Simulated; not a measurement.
# NbCrF6, PBE: a self-consistent calculation at fixed positions

Program: an electronic-structure code (development build), plane waves with its own PAW datasets. The cell is disordered. It was generated, and needn't be a real material.

## Input

Lengths are in Å, energies in eV and positions fractional. Keys for the starting density, mixing and convergence are left out.

```yaml
crystal:
  lattice:
    - [4.896725, -1.459607, 0.458613]
    - [0.39373, 4.554408, -1.417685]
    - [0.367917, 0.306662, 5.630228]
  atoms:
    - { symbol: Nb, position: [0.248808, 0.306381, 0.271762] }
    - { symbol: Cr, position: [0.831108, 0.771619, 0.533428] }
    - { symbol: F, position: [0.498079, 0.485843, 0.83845] }
    - { symbol: F, position: [0.493315, 0.05333, 0.828157] }
    - { symbol: F, position: [0.216951, 0.676611, 0.754241] }
    - { symbol: F, position: [0.639456, 0.223295, 0.533107] }
    - { symbol: F, position: [0.812849, 0.356325, 0.989871] }
    - { symbol: F, position: [0.711105, 0.016798, 0.174226] }
kpoints:
  mp_grid: { grid: [4, 4, 4], shift: [0.0, 0.0, 0.0] }
magnetization:
  spin_polarized: false
scf:
  occupations: { method: tetrahedron }
  lower_state_search: "off"
hamiltonian:
  pseudopotentials: { kind: paw }
  xc: pbe
basis:
  ecutwfc: 420
```

## Result

- Free energy: -12760.1701 eV per cell, -1595.0213 eV per atom (its zero depends on the PAW datasets)
- Valence electrons: 69
- k-points at the start of the run: 36
- Spin: not polarised

Electrons near each atom are the smooth valence density's integral over a sphere (radii in Å: Nb 1.40, Cr 1.40, F 0.96). The spheres may overlap, only waves up to 11 Å⁻¹ are summed, and the values aren't ionic charges.

| Atom | Electrons |
|---|---|
| Nb 1 | 10.46 |
| Cr 2 | 12.33 |
| F 3 | 6.50 |
| F 4 | 6.50 |
| F 5 | 6.49 |
| F 6 | 6.54 |
| F 7 | 6.48 |
| F 8 | 6.52 |

Long-wave Fourier components of the smooth valence density, as its integral over the cell times exp(-iG·r), in electrons:

| h k l | d, Å | Re | Im |
|---|---|---|---|
| 0 0 1 | 5.467 | -3.09 | 6.31 |
| 1 0 0 | 4.986 | -8.91 | 11.0 |
| 0 1 0 | 4.561 | -1.41 | -6.12 |
| 0 1 -1 | 3.945 | 8.51 | -4.34 |
| 1 0 1 | 3.857 | -5.46 | -11.9 |
| 1 -1 0 | 3.746 | -1.31 | -1.12 |
| 1 0 -1 | 3.532 | -5.87 | 3.23 |
| 1 -1 1 | 3.515 | -1.49 | -4.29 |
| 0 1 1 | 3.181 | -13.8 | -13.5 |
| 1 1 0 | 3.081 | -3.89 | 18.2 |
| 1 1 -1 | 2.795 | 6.80 | -20.2 |
| 1 -1 -1 | 2.790 | -18.4 | 13.8 |
| 0 0 2 | 2.733 | -1.17 | 1.73 |
| 0 1 -2 | 2.605 | -4.92 | 7.87 |

This state isn't known to be the ground state.
